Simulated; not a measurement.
# O2La2S, HSE06: a self-consistent calculation at fixed positions

Program: an electronic-structure code (development build), plane waves with its own PAW datasets. The cell is strained, with displaced atoms. It was generated, and needn't be a real material.

## Input

Lengths are in Å, energies in eV and positions fractional. Keys for the starting density, mixing and convergence are left out.

```yaml
crystal:
  lattice:
    - [3.984481, -0.002078, 8.3e-05]
    - [-1.99404, 3.449627, 0.014287]
    - [0.000141, 0.028354, 6.81154]
  atoms:
    - { symbol: O, position: [0.583755, 0.250999, 0.599599] }
    - { symbol: O, position: [0.364286, 0.670611, 0.41704] }
    - { symbol: La, position: [0.622258, 0.34872, 0.275141] }
    - { symbol: La, position: [0.223359, 0.712996, 0.745417] }
    - { symbol: S, position: [0.000674, 0.070895, 0.994085] }
kpoints:
  mp_grid: { grid: [3, 3, 2], shift: [0, 0, 0] }
magnetization:
  spin_polarized: false
scf:
  occupations: { method: fermi_dirac }
hamiltonian:
  pseudopotentials: { kind: paw }
  xc: hse06
basis:
  ecutwfc: 420
```

## Result

The hybrid ran on the mesh above. Its free energy and density were then corrected to a 5×5×3 mesh, by adding the change that a PBE run showed between the two meshes.

- Free energy: -14555.2269 eV per cell, -2911.0454 eV per atom (its zero depends on the PAW datasets)
- Valence electrons: 40
- k-points at the start of the run: 10
- Spin: not polarised

Electrons near each atom are the smooth valence density's integral over a sphere (radii in Å: O 0.95, La 1.40, S 1.32). The spheres may overlap, only waves up to 11 Å⁻¹ are summed, and the values aren't ionic charges.

| Atom | Electrons |
|---|---|
| O 1 | 5.78 |
| O 2 | 5.72 |
| La 3 | 8.31 |
| La 4 | 8.40 |
| S 5 | 5.57 |

Long-wave Fourier components of the smooth valence density, as the integral over the cell of the density times exp(-iG·r), in electrons:

| h k l | d, Å | Re | Im |
|---|---|---|---|
| 0 0 1 | 6.811 | -6.16 | 0.83 |
| 1 -1 0 | 3.452 | -6.96 | -2.80 |
| 1 0 0 | 3.449 | -7.02 | -2.76 |
| 0 1 0 | 3.449 | -3.51 | -1.30 |
| 0 0 2 | 3.406 | -2.22 | 1.07 |
| 0 1 1 | 3.087 | 2.35 | 2.10 |
| 1 -1 -1 | 3.084 | 5.98 | 5.39 |
| 1 0 1 | 3.082 | 13.3 | 3.78 |
| 1 -1 1 | 3.074 | 6.28 | -2.76 |
| 1 0 -1 | 3.071 | 5.37 | -2.19 |
| 0 1 -1 | 3.066 | 7.57 | -3.21 |
| 0 1 2 | 2.433 | -3.14 | -2.66 |
| 1 -1 -2 | 2.429 | 8.92 | 2.97 |
| 1 0 2 | 2.428 | 4.48 | 0.52 |

This state isn't known to be the ground state.
